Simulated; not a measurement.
# Sb4Gd2Ni2, PBE +U: a self-consistent calculation at fixed positions

Program: an electronic-structure code (development build), plane waves with its own PAW datasets. The cell is a known structure type with other elements put in, at an estimated volume. It was generated, and needn't be a real material.

## Input

Lengths are in Å, energies in eV and positions fractional. Keys for the starting density, mixing and convergence are left out.

```yaml
crystal:
  lattice:
    - [4.37676309, 0.0, 0.0]
    - [0.0, 4.37676309, 0.0]
    - [0.0, 0.0, 9.60073572]
  atoms:
    - { symbol: Sb, position: [0.75, 0.25, 0.5] }
    - { symbol: Sb, position: [0.25, 0.75, 0.5] }
    - { symbol: Sb, position: [0.25, 0.25, 0.6564] }
    - { symbol: Sb, position: [0.75, 0.75, 0.3436] }
    - { symbol: Gd, position: [0.25, 0.25, 0.2622], spin: 7.0 }
    - { symbol: Gd, position: [0.75, 0.75, 0.7378], spin: 7.0 }
    - { symbol: Ni, position: [0.75, 0.25, 0.0], spin: 2.0 }
    - { symbol: Ni, position: [0.25, 0.75, 0.0], spin: 2.0 }
kpoints:
  mp_grid: { grid: [4, 4, 2], shift: [0.5, 0.5, 0.5] }
magnetization:
  spin_polarized: true
scf:
  occupations: { method: methfessel_paxton, width: 0.0374 }
hamiltonian:
  pseudopotentials: { kind: paw }
  xc: pbe
  hubbard:
    projectors: all-electron-ortho-atomic
    sites:
      - { species: Gd, l: f, u_eff: 5.7 }
      - { species: Ni, l: d, u_eff: 4.54 }
basis:
  ecutwfc: 420
```

## Result

- Free energy: -56270.7372 eV per cell, -7033.8421 eV per atom (its zero depends on the PAW datasets)
- Energy extrapolated to zero smearing: -56270.7375 eV per cell
- Valence electrons: 132
- k-points at the start of the run: 16 (the crystal's symmetry wasn't imposed)
- Spin: collinear
- Total spin moment of the cell: about 18.0 μB

Electrons near each atom are the smooth valence density's integral over a sphere (radii in Å: Sb 1.40, Gd 1.40, Ni 1.38). The spheres may overlap, only waves up to 11 Å⁻¹ are summed, and the values aren't ionic charges. The spin moments are the program's own, from other spheres that don't overlap.

| Atom | Electrons | Spin moment, μB |
|---|---|---|
| Sb 1 | 13.65 | 0.04 |
| Sb 2 | 13.65 | 0.04 |
| Sb 3 | 13.49 | 0.06 |
| Sb 4 | 13.48 | 0.06 |
| Gd 5 | 15.79 | 7.29 |
| Gd 6 | 15.79 | 7.29 |
| Ni 7 | 17.00 | 1.08 |
| Ni 8 | 17.00 | 1.08 |

Long-wave Fourier components of the smooth valence density, as its integral over the cell times exp(-iG·r), in electrons:

| h k l | d, Å | Re | Im |
|---|---|---|---|
| 0 0 1 | 9.601 | -11.4 | 0.00 |
| 0 0 2 | 4.800 | 18.8 | 0.00 |
| 0 1 0 | 4.377 | 0.00 | -0.03 |
| 1 0 0 | 4.377 | 0.00 | -0.03 |
| 0 1 1 | 3.982 | -7.35 | -0.03 |
| 0 1 -1 | 3.982 | 7.35 | -0.03 |
| 1 0 1 | 3.982 | -7.35 | -0.03 |
| 1 0 -1 | 3.982 | 7.35 | -0.03 |
| 0 1 2 | 3.234 | -13.8 | -0.04 |
| 0 1 -2 | 3.234 | 13.8 | -0.04 |
| 1 0 2 | 3.234 | -13.8 | -0.04 |
| 1 0 -2 | 3.234 | 13.8 | -0.04 |
| 0 0 3 | 3.200 | 32.7 | 0.00 |
| 1 1 0 | 3.095 | 6.39 | 0.00 |

A later search on this cell and these settings reached a lower state, so the state above isn't the ground state.
